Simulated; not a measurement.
# Nb3CsO10Sr2, a composed functional: a self-consistent calculation at fixed positions

Program: an electronic-structure code (development build), plane waves with its own PAW datasets. The cell is strained, with displaced atoms. It was generated, and needn't be a real material.

## Input

Lengths are in Å, energies in eV and positions fractional. Keys for the starting density, mixing and convergence are left out.

```yaml
crystal:
  lattice:
    - [3.96872321, -0.00150457, -0.01627235]
    - [-0.00150457, 3.98687445, -0.00278648]
    - [-0.0641866, -0.01099132, 15.67612569]
  atoms:
    - { symbol: Nb, position: [0.00717937, 0.01554964, 0.28855432], spin: 1.0 }
    - { symbol: Nb, position: [0.0161768, 0.98985006, 0.72043533], spin: 1.0 }
    - { symbol: Cs, position: [0.49494374, 0.48546846, 0.50147346] }
    - { symbol: Nb, position: [0.00612673, 0.99743226, 0.00336426], spin: 1.0 }
    - { symbol: O, position: [0.01725679, 0.00290432, 0.1263712] }
    - { symbol: O, position: [0.00264155, 0.99074811, 0.8783766] }
    - { symbol: O, position: [0.97771971, 0.51297082, 0.99778675] }
    - { symbol: O, position: [0.51713359, 0.98500315, 0.00348963] }
    - { symbol: Sr, position: [0.51277495, 0.52434866, 0.14394203] }
    - { symbol: Sr, position: [0.49231153, 0.49155898, 0.85300635] }
    - { symbol: O, position: [0.00440383, 0.01980907, 0.38883278] }
    - { symbol: O, position: [0.99736515, 0.00589487, 0.61560351] }
    - { symbol: O, position: [0.00090397, 0.50936298, 0.26205519] }
    - { symbol: O, position: [0.50361334, 0.97718858, 0.26374906] }
    - { symbol: O, position: [0.98675032, 0.50907594, 0.74870245] }
    - { symbol: O, position: [0.51643592, 0.00031838, 0.74338591] }
kpoints:
  mp_grid: { grid: [5, 5, 2], shift: [0.0, 0.5, 0.5] }
magnetization:
  spin_polarized: true
scf:
  occupations: { method: fermi_dirac }
hamiltonian:
  pseudopotentials: { kind: paw }
  xc: { exchange: { rpbe: 0.38, b88: 0.62 }, correlation: pbe }
basis:
  ecutwfc: 420
```

## Result

- Free energy: -32197.6868 eV per cell, -2012.3554 eV per atom (its zero depends on the PAW datasets)
- Energy extrapolated to zero smearing: -32197.6868 eV per cell
- Valence electrons: 128
- k-points at the start of the run: 25
- Spin: collinear, with every site's spin moment under 0.01 μB

Electrons near each atom are the smooth valence density's integral over a sphere (radii in Å: Nb 1.40, Cs 1.40, O 0.95, Sr 1.40). The spheres may overlap, only waves up to 11 Å⁻¹ are summed, and the values aren't ionic charges.

| Atom | Electrons |
|---|---|
| Nb 1 | 12.87 |
| Nb 2 | 12.55 |
| Cs 3 | 6.70 |
| Nb 4 | 12.20 |
| O 5 | 5.72 |
| O 6 | 5.71 |
| O 7 | 5.77 |
| O 8 | 5.79 |
| Sr 9 | 8.01 |
| Sr 10 | 8.04 |
| O 11 | 6.03 |
| O 12 | 5.89 |
| O 13 | 5.74 |
| O 14 | 5.75 |
| O 15 | 5.76 |
| O 16 | 5.77 |

Long-wave Fourier components of the smooth valence density, as its integral over the cell times exp(-iG·r), in electrons:

| h k l | d, Å | Re | Im |
|---|---|---|---|
| 0 0 1 | 15.676 | 20.6 | 0.05 |
| 0 0 2 | 7.838 | -16.1 | 1.65 |
| 0 0 3 | 5.225 | 15.2 | -2.10 |
| 0 1 0 | 3.987 | 29.4 | 1.68 |
| 1 0 0 | 3.969 | 29.3 | 0.12 |
| 0 0 4 | 3.919 | 23.4 | -3.85 |
| 0 1 -1 | 3.865 | 1.50 | 2.96 |
| 0 1 1 | 3.863 | 1.22 | 2.30 |
| 1 0 -1 | 3.855 | 2.02 | 1.03 |
| 1 0 1 | 3.840 | 1.42 | 1.01 |
| 0 1 -2 | 3.556 | -7.34 | -0.49 |
| 1 0 -2 | 3.552 | -6.29 | -0.35 |
| 0 1 2 | 3.551 | -4.27 | -0.82 |
| 1 0 2 | 3.529 | -5.52 | 1.96 |

This state isn't known to be the ground state.
